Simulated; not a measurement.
# Ga4, r2SCAN: a self-consistent calculation at fixed positions

Program: an electronic-structure code (development build), plane waves with its own PAW datasets. The cell matches entry 9008562 of the Crystallography Open Database, at 0.979 times its volume per atom.

## Input

Lengths are in Å, energies in eV and positions fractional. Keys for the starting density, mixing and convergence are left out.

```yaml
crystal:
  lattice:
    - [-2.239329, 0.0, 3.795247]
    - [0.0, -4.484615, 0.0]
    - [2.239329, 0.0, 3.795247]
  atoms:
    - { symbol: Ga, position: [0.1525, 0.9215, 0.1525] }
    - { symbol: Ga, position: [0.6525, 0.5785, 0.6525] }
    - { symbol: Ga, position: [0.8475, 0.0785, 0.8475] }
    - { symbol: Ga, position: [0.3475, 0.4215, 0.3475] }
kpoints:
  mp_grid: { grid: [5, 4, 5], shift: [0.5, 0.0, 0.5] }
magnetization:
  spin_polarized: false
scf:
  occupations: { method: cold, width: 0.0349 }
  lower_state_search: "off"
hamiltonian:
  pseudopotentials: { kind: paw }
  xc: r2scan
basis:
  ecutwfc: 500
```

## Result

- Free energy: -15161.0938 eV per cell, -3790.2735 eV per atom (its zero depends on the PAW datasets)
- Energy extrapolated to zero smearing: -15161.0937 eV per cell
- Valence electrons: 52
- k-points at the start of the run: 27
- Spin: not polarised

Electrons near each atom are the smooth valence density's integral over a sphere (radii in Å: Ga 1.40). The spheres may overlap, only waves up to 11 Å⁻¹ are summed, and the values aren't ionic charges.

| Atom | Electrons |
|---|---|
| Ga 1 | 12.07 |
| Ga 2 | 12.07 |
| Ga 3 | 12.07 |
| Ga 4 | 12.07 |

Long-wave Fourier components of the smooth valence density, as its integral over the cell times exp(-iG·r), in electrons:

| h k l | d, Å | Re | Im |
|---|---|---|---|
| 1 0 1 | 3.795 | -13.7 | 0.00 |
| 0 1 1 | 2.924 | 18.2 | 0.00 |
| 0 1 -1 | 2.924 | 18.2 | 0.00 |
| 1 1 0 | 2.924 | 18.2 | 0.00 |
| 1 -1 0 | 2.924 | 18.2 | 0.00 |
| 1 1 1 | 2.897 | 15.8 | 0.00 |
| 1 -1 1 | 2.897 | -15.8 | 0.00 |
| 0 2 0 | 2.242 | 16.7 | 0.00 |
| 1 0 -1 | 2.239 | 30.2 | 0.00 |
| 1 1 2 | 1.977 | -23.2 | 0.00 |
| 1 -1 2 | 1.977 | -23.2 | 0.00 |
| 2 1 1 | 1.977 | -23.2 | 0.00 |
| 2 -1 1 | 1.977 | -23.2 | 0.00 |
| 0 2 1 | 1.939 | 18.4 | 0.00 |

This state isn't known to be the ground state.
